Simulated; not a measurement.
# HfGa2, a composed functional: a self-consistent calculation at fixed positions

Program: an electronic-structure code (development build), plane waves with its own PAW datasets. The cell is a known structure type with other elements put in, at an estimated volume. It was generated, and needn't be a real material.

## Input

Lengths are in Å, energies in eV and positions fractional. Keys for the starting density, mixing and convergence are left out.

```yaml
crystal:
  lattice:
    - [2.157672, 3.737193, 0.0]
    - [-2.157672, 3.737193, 0.0]
    - [0.0, 0.0, 3.562213]
  atoms:
    - { symbol: Hf, position: [0.0, 0.0, 0.0] }
    - { symbol: Ga, position: [0.3333, 0.3334, 0.5] }
    - { symbol: Ga, position: [0.6666, 0.6667, 0.5] }
kpoints:
  mp_grid: { grid: [5, 5, 5], shift: [0.0, 0.0, 0.0] }
magnetization:
  spin_polarized: false
scf:
  occupations: { method: fermi_dirac }
  lower_state_search: "off"
hamiltonian:
  pseudopotentials: { kind: paw }
  xc: { exchange: r2scan, correlation: pbesol }
basis:
  ecutwfc: 500
```

## Result

- Free energy: -23336.5314 eV per cell, -7778.8438 eV per atom (its zero depends on the PAW datasets)
- Energy extrapolated to zero smearing: -23336.5122 eV per cell
- Valence electrons: 52
- k-points at the start of the run: 27
- Spin: not polarised

Electrons near each atom are the smooth valence density's integral over a sphere (radii in Å: Hf 1.40, Ga 1.40). The spheres may overlap, only waves up to 11 Å⁻¹ are summed, and the values aren't ionic charges.

| Atom | Electrons |
|---|---|
| Hf 1 | 23.76 |
| Ga 2 | 12.26 |
| Ga 3 | 12.26 |

Long-wave Fourier components of the smooth valence density, as its integral over the cell times exp(-iG·r), in electrons:

| h k l | d, Å | Re | Im |
|---|---|---|---|
| 0 1 0 | 3.737 | 9.48 | 0.00 |
| 1 0 0 | 3.737 | 9.48 | 0.00 |
| 1 1 0 | 3.737 | 9.49 | 0.00 |
| 0 0 1 | 3.562 | -0.70 | 0.00 |
| 0 1 1 | 2.579 | 23.8 | 0.00 |
| 0 1 -1 | 2.579 | 23.8 | 0.00 |
| 1 0 1 | 2.579 | 23.8 | 0.00 |
| 1 0 -1 | 2.579 | 23.8 | 0.00 |
| 1 1 1 | 2.579 | 23.8 | 0.00 |
| 1 1 -1 | 2.579 | 23.8 | 0.00 |
| 1 -1 0 | 2.158 | 27.9 | 0.01 |
| 1 2 0 | 2.158 | 27.9 | 0.00 |
| 2 1 0 | 2.158 | 27.9 | 0.00 |
| 0 2 0 | 1.869 | 4.74 | 0.00 |

This state isn't known to be the ground state.
